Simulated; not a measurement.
# Ba2Pr2O6, PBEsol: a self-consistent calculation at fixed positions

Program: an electronic-structure code (development build), plane waves with its own PAW datasets. The cell is a slab in vacuum. It was generated, and needn't be a real material.

## Input

Lengths are in Å, energies in eV and positions fractional. Keys for the starting density, mixing and convergence are left out.

```yaml
crystal:
  lattice:
    - [10.043251, 0.0, 0.0]
    - [-0.21933, 4.457524, 0.0]
    - [0.0, 0.0, 20.22366108]
  atoms:
    - { symbol: Ba, position: [0.315405, 0.990448, 0.47156787], spin: 0.0 }
    - { symbol: Ba, position: [0.713436, 0.968797, 0.57970024], spin: 0.0 }
    - { symbol: Pr, position: [0.608279, 0.508415, 0.43247322], spin: 2.0 }
    - { symbol: Pr, position: [0.996086, 0.491321, 0.52573159], spin: 2.0 }
    - { symbol: O, position: [0.594829, 0.01029, 0.43352767], spin: 0.0 }
    - { symbol: O, position: [0.009347, 0.010219, 0.53008905], spin: 0.0 }
    - { symbol: O, position: [0.822899, 0.49925, 0.47504108], spin: 0.0 }
    - { symbol: O, position: [0.213583, 0.468184, 0.57698376], spin: 0.0 }
    - { symbol: O, position: [0.091021, 0.453512, 0.42029977], spin: 0.0 }
    - { symbol: O, position: [0.510993, 0.462705, 0.52808978], spin: 0.0 }
kpoints:
  mp_grid: { grid: [2, 4, 1], shift: [0.5, 0.0, 0.0] }
magnetization:
  spin_polarized: true
scf:
  occupations: { method: gaussian, width: 0.2251 }
hamiltonian:
  pseudopotentials: { kind: paw }
  xc: pbesol
efield:
  axis: 3
  dipole_correction: true
  amplitude: -0.122
basis:
  ecutwfc: 420
```

## Result

- Free energy: -28777.4199 eV per cell, -2877.7420 eV per atom (its zero depends on the PAW datasets)
- Energy extrapolated to zero smearing: -28777.2807 eV per cell
- Valence electrons: 82
- k-points at the start of the run: 4
- Spin: collinear
- Total spin moment of the cell: about 2.0 μB

Electrons near each atom are the smooth valence density's integral over a sphere (radii in Å: Ba 1.40, Pr 1.40, O 0.95). The spheres may overlap, only waves up to 11 Å⁻¹ are summed, and the values aren't ionic charges. The spin moments are the program's own, from other spheres that don't overlap.

| Atom | Electrons | Spin moment, μB |
|---|---|---|
| Ba 1 | 7.27 | 0.01 |
| Ba 2 | 7.28 | 0.05 |
| Pr 3 | 10.65 | 1.57 |
| Pr 4 | 10.72 | 0.88 |
| O 5 | 5.61 | -0.07 |
| O 6 | 5.55 | -0.10 |
| O 7 | 5.62 | -0.06 |
| O 8 | 5.35 | -0.48 |
| O 9 | 5.36 | -0.40 |
| O 10 | 5.50 | -0.06 |

Long-wave Fourier components of the smooth valence density, as its integral over the cell times exp(-iG·r), in electrons:

| h k l | d, Å | Re | Im |
|---|---|---|---|
| 0 0 1 | 20.224 | -75.9 | -1.51 |
| 0 0 2 | 10.112 | 59.6 | 2.81 |
| 1 0 0 | 10.031 | 1.56 | 7.53 |
| 1 0 1 | 8.986 | -0.85 | -1.82 |
| 1 0 -1 | 8.986 | -3.17 | -11.6 |
| 1 0 2 | 7.121 | 0.75 | -4.34 |
| 1 0 -2 | 7.121 | 5.66 | 13.5 |
| 0 0 3 | 6.741 | -37.9 | -3.51 |
| 1 0 3 | 5.595 | -0.96 | 9.42 |
| 1 0 -3 | 5.595 | -8.47 | -13.6 |
| 0 0 4 | 5.056 | 16.4 | 3.18 |
| 2 0 0 | 5.016 | 8.19 | -16.5 |
| 2 0 1 | 4.868 | -12.7 | 10.9 |
| 2 0 -1 | 4.868 | -4.51 | 17.1 |

This state isn't known to be the ground state. An open f shell has many self-consistent states, and a run often ends in a higher one.
